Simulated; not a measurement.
# Ca2H2I2, r2SCAN: a self-consistent calculation at fixed positions

Program: an electronic-structure code (development build), plane waves with its own PAW datasets. The cell matches entry 9009167 of the Crystallography Open Database, at 0.976 times its volume per atom.

## Input

Lengths are in Å, energies in eV and positions fractional. Keys for the starting density, mixing and convergence are left out.

```yaml
crystal:
  lattice:
    - [4.038755, 0.0, 0.0]
    - [0.0, 4.038755, 0.0]
    - [0.0, 0.0, 8.870182]
  atoms:
    - { symbol: Ca, position: [0.0, 0.5, 0.16] }
    - { symbol: Ca, position: [0.5, 0.0, 0.84] }
    - { symbol: H, position: [0.0, 0.0, 0.0] }
    - { symbol: H, position: [0.5, 0.5, 0.0] }
    - { symbol: I, position: [0.0, 0.5, 0.675] }
    - { symbol: I, position: [0.5, 0.0, 0.325] }
kpoints:
  mp_grid: { grid: [5, 5, 2], shift: [0.0, 0.0, 0.5] }
magnetization:
  spin_polarized: false
scf:
  occupations: { method: fermi_dirac }
  lower_state_search: "off"
hamiltonian:
  pseudopotentials: { kind: paw }
  xc: r2scan
basis:
  ecutwfc: 500
```

## Result

- Free energy: -18738.8253 eV per cell, -3123.1376 eV per atom (its zero depends on the PAW datasets)
- Energy extrapolated to zero smearing: -18738.8253 eV per cell
- Valence electrons: 56
- k-points at the start of the run: 6
- Spin: not polarised

Electrons near each atom are the smooth valence density's integral over a sphere (radii in Å: Ca 1.40, H 0.66, I 1.40). The spheres may overlap, only waves up to 11 Å⁻¹ are summed, and the values aren't ionic charges.

| Atom | Electrons |
|---|---|
| Ca 1 | 8.33 |
| Ca 2 | 8.33 |
| H 3 | 0.64 |
| H 4 | 0.64 |
| I 5 | 15.18 |
| I 6 | 15.18 |

Long-wave Fourier components of the smooth valence density, as its integral over the cell times exp(-iG·r), in electrons:

| h k l | d, Å | Re | Im |
|---|---|---|---|
| 0 0 1 | 8.870 | -2.68 | 0.00 |
| 0 0 2 | 4.435 | -19.6 | 0.00 |
| 0 1 1 | 3.676 | 0.00 | -10.3 |
| 0 1 -1 | 3.676 | 0.00 | 10.3 |
| 1 0 1 | 3.676 | 0.00 | 10.3 |
| 1 0 -1 | 3.676 | 0.00 | -10.3 |
| 0 1 2 | 2.986 | 0.00 | 26.4 |
| 0 1 -2 | 2.986 | 0.00 | -26.4 |
| 1 0 2 | 2.986 | 0.00 | -26.4 |
| 1 0 -2 | 2.986 | 0.00 | 26.4 |
| 0 0 3 | 2.957 | 10.3 | 0.00 |
| 1 1 0 | 2.856 | -28.4 | 0.00 |
| 1 -1 0 | 2.856 | -28.4 | 0.00 |
| 1 1 1 | 2.718 | 4.34 | 0.00 |

This state isn't known to be the ground state.
